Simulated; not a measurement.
# PdO2, r2SCAN: a self-consistent calculation at fixed positions

Program: an electronic-structure code (development build), plane waves with its own PAW datasets. The cell is a known structure type with other elements put in, then strained and with its atoms displaced. It was generated, and needn't be a real material.

## Input

Lengths are in Å, energies in eV and positions fractional. Keys for the starting density, mixing and convergence are left out.

```yaml
crystal:
  lattice:
    - [0.015508, 2.445459, 2.443274]
    - [2.45509, 0.008185, 2.450597]
    - [2.454913, 2.452605, 0.008362]
  atoms:
    - { symbol: Pd, position: [0.027284, 0.998997, 0.964879] }
    - { symbol: O, position: [0.274358, 0.243283, 0.242041] }
    - { symbol: O, position: [0.738515, 0.714421, 0.759767] }
kpoints:
  mp_grid: { grid: [6, 6, 6], shift: [0.0, 0.5, 0.5] }
magnetization:
  spin_polarized: false
scf:
  occupations: { method: fermi_dirac }
  lower_state_search: "off"
hamiltonian:
  pseudopotentials: { kind: paw }
  xc: r2scan
basis:
  ecutwfc: 500
```

## Result

- Free energy: -8117.7245 eV per cell, -2705.9082 eV per atom (its zero depends on the PAW datasets)
- Energy extrapolated to zero smearing: -8117.6967 eV per cell
- Valence electrons: 30
- k-points at the start of the run: 108
- Spin: not polarised

Electrons near each atom are the smooth valence density's integral over a sphere (radii in Å: Pd 1.40, O 0.95). The spheres may overlap, only waves up to 11 Å⁻¹ are summed, and the values aren't ionic charges.

| Atom | Electrons |
|---|---|
| Pd 1 | 17.61 |
| O 2 | 5.60 |
| O 3 | 5.62 |

Long-wave Fourier components of the smooth valence density, as the integral over the cell of the density times exp(-iG·r), in electrons:

| h k l | d, Å | Re | Im |
|---|---|---|---|
| 1 1 1 | 2.836 | 12.1 | 0.71 |
| 0 1 0 | 2.823 | 10.2 | -0.01 |
| 0 0 1 | 2.823 | 11.1 | 2.36 |
| 1 0 0 | 2.812 | 9.80 | -1.80 |
| 0 1 1 | 2.447 | 1.85 | 1.20 |
| 1 0 1 | 2.445 | 2.04 | 0.82 |
| 1 1 0 | 2.443 | 2.06 | -2.25 |
| 1 1 2 | 1.735 | 10.3 | 1.97 |
| 1 2 1 | 1.734 | 10.3 | 1.36 |
| 2 1 1 | 1.728 | 10.3 | -0.46 |
| 0 1 -1 | 1.728 | 10.3 | -0.60 |
| 1 -1 0 | 1.724 | 10.4 | -1.84 |
| 1 0 -1 | 1.723 | 9.97 | -2.38 |
| 1 2 2 | 1.480 | 3.29 | 0.99 |

This state isn't known to be the ground state.
